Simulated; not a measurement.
# Ba2Zn2P2F2, r2SCAN: a self-consistent calculation at fixed positions

Program: an electronic-structure code (development build), plane waves with its own PAW datasets. The cell is strained, with displaced atoms. It was generated, and needn't be a real material.

## Input

Lengths are in Å, energies in eV and positions fractional. Keys for the starting density, mixing and convergence are left out.

```yaml
crystal:
  lattice:
    - [4.154695, -0.016096, 0.03902]
    - [-0.016096, 4.20616, -0.03245]
    - [0.088787, -0.073838, 9.650683]
  atoms:
    - { symbol: Ba, position: [0.321894, 0.21495, 0.354991] }
    - { symbol: Ba, position: [0.743175, 0.744143, 0.665707] }
    - { symbol: Zn, position: [0.253432, 0.727034, 0.998227] }
    - { symbol: Zn, position: [0.771374, 0.258155, 0.997286] }
    - { symbol: P, position: [0.772294, 0.760296, 0.160601] }
    - { symbol: P, position: [0.253127, 0.227215, 0.867043] }
    - { symbol: F, position: [0.274921, 0.869945, 0.501557] }
    - { symbol: F, position: [0.804683, 0.294259, 0.47929] }
kpoints:
  mp_grid: { grid: [4, 4, 2], shift: [0.5, 0.5, 0.5] }
magnetization:
  spin_polarized: false
scf:
  occupations: { method: fermi_dirac }
  lower_state_search: "off"
hamiltonian:
  pseudopotentials: { kind: paw }
  xc: r2scan
basis:
  ecutwfc: 500
```

## Result

- Free energy: -21727.3010 eV per cell, -2715.9126 eV per atom (its zero depends on the PAW datasets)
- Energy extrapolated to zero smearing: -21727.3009 eV per cell
- Valence electrons: 68
- k-points at the start of the run: 16
- Spin: not polarised

Electrons near each atom are the smooth valence density's integral over a sphere (radii in Å: Ba 1.40, Zn 1.40, P 1.39, F 0.96). The spheres may overlap, only waves up to 11 Å⁻¹ are summed, and the values aren't ionic charges.

| Atom | Electrons |
|---|---|
| Ba 1 | 7.61 |
| Ba 2 | 7.33 |
| Zn 3 | 11.29 |
| Zn 4 | 11.31 |
| P 5 | 4.46 |
| P 6 | 4.63 |
| F 7 | 6.83 |
| F 8 | 6.77 |

Long-wave Fourier components of the smooth valence density, as its integral over the cell times exp(-iG·r), in electrons:

| h k l | d, Å | Re | Im |
|---|---|---|---|
| 0 0 1 | 9.649 | 5.06 | -0.46 |
| 0 0 2 | 4.824 | 26.5 | 3.11 |
| 0 1 0 | 4.206 | 2.32 | -1.53 |
| 1 0 0 | 4.154 | -0.01 | 0.07 |
| 0 1 -1 | 3.877 | -0.16 | 2.10 |
| 1 0 1 | 3.841 | -0.99 | 1.04 |
| 0 1 1 | 3.834 | -8.95 | 0.87 |
| 1 0 -1 | 3.790 | 4.06 | -0.79 |
| 0 0 3 | 3.216 | 10.1 | -1.79 |
| 0 1 -2 | 3.194 | -12.0 | -3.33 |
| 1 0 2 | 3.177 | 11.3 | -3.33 |
| 0 1 2 | 3.147 | 12.7 | -2.22 |
| 1 0 -2 | 3.119 | -6.23 | -0.86 |
| 1 -1 0 | 2.967 | -17.1 | -3.16 |

This state isn't known to be the ground state.
